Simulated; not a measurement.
# Hg6Nd3, a composed functional: a self-consistent calculation at fixed positions

Program: an electronic-structure code (development build), plane waves with its own PAW datasets. The cell is a slab in vacuum. It was generated, and needn't be a real material.

## Input

Lengths are in Å, energies in eV and positions fractional. Keys for the starting density, mixing and convergence are left out.

```yaml
crystal:
  lattice:
    - [4.952874, 0.0, 0.0]
    - [-0.0027, 3.601466, 0.0]
    - [0.0, 0.0, 28.61334603]
  atoms:
    - { symbol: Hg, position: [0.42399, 0.427455, 0.3487642] }
    - { symbol: Hg, position: [0.899653, 0.375992, 0.50183245] }
    - { symbol: Hg, position: [0.376958, 0.311639, 0.65318354] }
    - { symbol: Hg, position: [0.919696, 0.498623, 0.39807793] }
    - { symbol: Hg, position: [0.396248, 0.416659, 0.54897419] }
    - { symbol: Hg, position: [0.880222, 0.382571, 0.70293583] }
    - { symbol: Nd, position: [0.920379, 0.967634, 0.29706417] }
    - { symbol: Nd, position: [0.400912, 0.923863, 0.44611126] }
    - { symbol: Nd, position: [0.890163, 0.876963, 0.60234978] }
kpoints:
  mp_grid: { grid: [4, 5, 1], shift: [0.0, 0.0, 0.0] }
magnetization:
  spin_polarized: false
scf:
  occupations: { method: gaussian, width: 0.1608 }
hamiltonian:
  pseudopotentials: { kind: paw }
  xc: { exchange: r2scan, correlation: pbesol }
efield:
  axis: 3
  dipole_correction: true
  amplitude: -0.022
basis:
  ecutwfc: 500
```

## Result

- Free energy: -105112.1188 eV per cell, -11679.1243 eV per atom (its zero depends on the PAW datasets)
- Energy extrapolated to zero smearing: -105111.8110 eV per cell
- Valence electrons: 162
- k-points at the start of the run: 11
- Spin: not polarised

Electrons near each atom are the smooth valence density's integral over a sphere (radii in Å: Hg 1.40, Nd 1.40). The spheres may overlap, only waves up to 11 Å⁻¹ are summed, and the values aren't ionic charges.

| Atom | Electrons |
|---|---|
| Hg 1 | 18.67 |
| Hg 2 | 18.68 |
| Hg 3 | 18.63 |
| Hg 4 | 18.70 |
| Hg 5 | 18.68 |
| Hg 6 | 18.55 |
| Nd 7 | 11.48 |
| Nd 8 | 11.50 |
| Nd 9 | 11.51 |

Long-wave Fourier components of the smooth valence density, as its integral over the cell times exp(-iG·r), in electrons:

| h k l | d, Å | Re | Im |
|---|---|---|---|
| 0 0 1 | 28.613 | -112 | 3.99 |
| 0 0 2 | 14.307 | 14.9 | -0.66 |
| 0 0 3 | 9.538 | 35.1 | -5.60 |
| 0 0 4 | 7.153 | -15.4 | 3.62 |
| 0 0 5 | 5.723 | -19.0 | 8.59 |
| 1 0 0 | 4.953 | 8.52 | 5.12 |
| 1 0 1 | 4.880 | -2.74 | 0.41 |
| 1 0 -1 | 4.880 | -0.74 | -0.15 |
| 0 0 6 | 4.769 | 20.9 | -19.4 |
| 1 0 2 | 4.680 | -8.97 | -1.48 |
| 1 0 -2 | 4.680 | -1.97 | -9.59 |
| 1 0 3 | 4.396 | 6.01 | -12.2 |
| 1 0 -3 | 4.396 | -12.1 | 8.63 |
| 0 0 7 | 4.088 | -1.74 | 18.3 |

This state isn't known to be the ground state.
